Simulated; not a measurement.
# Sc3NiC4, PBEsol: a self-consistent calculation at fixed positions

Program: an electronic-structure code (development build), plane waves with its own PAW datasets. The cell is a known structure type with other elements put in, then strained and with its atoms displaced. It was generated, and needn't be a real material.

## Input

Lengths are in Å, energies in eV and positions fractional. Keys for the starting density, mixing and convergence are left out.

```yaml
crystal:
  lattice:
    - [0.024359, 4.502657, -0.034463]
    - [3.365865, 0.017966, 0.059839]
    - [1.583197, 2.307851, -6.376891]
  atoms:
    - { symbol: Sc, position: [0.533653, 0.043235, 0.972138] }
    - { symbol: Sc, position: [0.167668, 0.149282, 0.607651] }
    - { symbol: Sc, position: [0.790026, 0.818646, 0.402119] }
    - { symbol: Ni, position: [0.962707, 0.460581, 0.033006] }
    - { symbol: C, position: [0.552557, 0.41077, 0.257383] }
    - { symbol: C, position: [0.234656, 0.444705, 0.252769] }
    - { symbol: C, position: [0.442772, 0.581538, 0.7516] }
    - { symbol: C, position: [0.775012, 0.630716, 0.734737] }
kpoints:
  mp_grid: { grid: [4, 6, 3], shift: [0.5, 0.0, 0.5] }
magnetization:
  spin_polarized: false
scf:
  occupations: { method: fermi_dirac, width: 0.0102 }
  lower_state_search: "off"
hamiltonian:
  pseudopotentials: { kind: paw }
  xc: pbesol
basis:
  ecutwfc: 420
```

## Result

- Free energy: -13128.1398 eV per cell, -1641.0175 eV per atom (its zero depends on the PAW datasets)
- Energy extrapolated to zero smearing: -13128.1386 eV per cell
- Valence electrons: 67
- k-points at the start of the run: 36
- Spin: not polarised

Electrons near each atom are the smooth valence density's integral over a sphere (radii in Å: Sc 1.40, Ni 1.38, C 1.06). The spheres may overlap, only waves up to 11 Å⁻¹ are summed, and the values aren't ionic charges.

| Atom | Electrons |
|---|---|
| Sc 1 | 9.84 |
| Sc 2 | 9.78 |
| Sc 3 | 9.80 |
| Ni 4 | 17.80 |
| C 5 | 4.07 |
| C 6 | 3.94 |
| C 7 | 3.97 |
| C 8 | 4.05 |

Long-wave Fourier components of the smooth valence density, as its integral over the cell times exp(-iG·r), in electrons:

| h k l | d, Å | Re | Im |
|---|---|---|---|
| 0 0 1 | 6.386 | 10.1 | -1.31 |
| 1 0 1 | 4.267 | 7.70 | 1.05 |
| 1 0 0 | 4.226 | 8.29 | 6.01 |
| 0 1 0 | 3.282 | -8.85 | -3.71 |
| 0 1 1 | 3.225 | -10.7 | -0.62 |
| 0 0 2 | 3.193 | 12.8 | -3.71 |
| 1 0 2 | 3.117 | 1.28 | -4.37 |
| 1 0 -1 | 3.070 | -1.35 | 6.17 |
| 1 1 1 | 2.709 | -3.05 | -0.29 |
| 0 1 -1 | 2.686 | -12.2 | -10.1 |
| 1 -1 0 | 2.681 | -2.79 | 0.48 |
| 0 1 2 | 2.595 | -7.49 | 1.50 |
| 1 1 0 | 2.512 | -20.8 | -3.87 |
| 1 -1 1 | 2.505 | -24.5 | 2.39 |

This state isn't known to be the ground state.
